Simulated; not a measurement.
# F8Zn2Sr2, PBE: a self-consistent calculation at fixed positions

Program: an electronic-structure code (development build), plane waves with its own PAW datasets. The cell is strained, with displaced atoms. It was generated, and needn't be a real material.

## Input

Lengths are in Å, energies in eV and positions fractional. Keys for the starting density, mixing and convergence are left out.

```yaml
crystal:
  lattice:
    - [-0.044705, 5.278309, -0.028907]
    - [5.345557, -0.044705, -0.148904]
    - [2.80973, 2.647728, -5.747966]
  atoms:
    - { symbol: F, position: [0.237965, 0.321725, 0.835069] }
    - { symbol: F, position: [0.096415, 0.214965, 0.336589] }
    - { symbol: F, position: [0.931343, 0.797594, 0.847082] }
    - { symbol: F, position: [0.60313, 0.47896, 0.314986] }
    - { symbol: F, position: [0.504935, 0.918173, 0.675847] }
    - { symbol: F, position: [0.626295, 0.053385, 0.175521] }
    - { symbol: F, position: [0.856093, 0.403364, 0.664564] }
    - { symbol: F, position: [0.15799, 0.779343, 0.169139] }
    - { symbol: Zn, position: [0.975148, 0.974224, 0.028115] }
    - { symbol: Zn, position: [0.778531, 0.272695, 0.462295] }
    - { symbol: Sr, position: [0.512591, 0.537256, 0.007602] }
    - { symbol: Sr, position: [0.249889, 0.751082, 0.462483] }
kpoints:
  mp_grid: { grid: [4, 4, 3], shift: [0.0, 0.5, 0.0] }
magnetization:
  spin_polarized: false
scf:
  occupations: { method: fermi_dirac }
  lower_state_search: "off"
hamiltonian:
  pseudopotentials: { kind: paw }
  xc: pbe
basis:
  ecutwfc: 420
```

## Result

- Free energy: -20205.3228 eV per cell, -1683.7769 eV per atom (its zero depends on the PAW datasets)
- Energy extrapolated to zero smearing: -20205.3228 eV per cell
- Valence electrons: 100
- k-points at the start of the run: 24
- Spin: not polarised

Electrons near each atom are the smooth valence density's integral over a sphere (radii in Å: F 0.96, Zn 1.40, Sr 1.40). The spheres may overlap, only waves up to 11 Å⁻¹ are summed, and the values aren't ionic charges.

| Atom | Electrons |
|---|---|
| F 1 | 6.73 |
| F 2 | 6.85 |
| F 3 | 6.76 |
| F 4 | 6.84 |
| F 5 | 6.73 |
| F 6 | 6.78 |
| F 7 | 6.74 |
| F 8 | 6.86 |
| Zn 9 | 12.57 |
| Zn 10 | 13.05 |
| Sr 11 | 8.23 |
| Sr 12 | 8.25 |

Long-wave Fourier components of the smooth valence density, as the integral over the cell of the density times exp(-iG·r), in electrons:

| h k l | d, Å | Re | Im |
|---|---|---|---|
| 0 0 1 | 5.652 | 1.30 | -6.92 |
| 0 1 1 | 4.936 | 6.69 | 9.54 |
| 1 0 1 | 4.803 | 4.11 | -3.15 |
| 1 0 0 | 4.761 | 7.80 | 5.93 |
| 0 1 0 | 4.726 | 3.44 | -2.91 |
| 1 -1 0 | 3.786 | -2.86 | -0.60 |
| 1 1 1 | 3.721 | -0.13 | -0.74 |
| 1 -1 -1 | 3.192 | 30.1 | -2.81 |
| 1 1 2 | 3.178 | 26.9 | 0.97 |
| 0 1 2 | 3.163 | 11.1 | -10.6 |
| 1 -1 1 | 3.101 | 26.2 | -1.57 |
| 1 0 2 | 3.084 | 11.0 | 9.92 |
| 1 0 -1 | 3.050 | 5.06 | -7.63 |
| 1 1 0 | 3.043 | 19.6 | -2.86 |

This state isn't known to be the ground state.
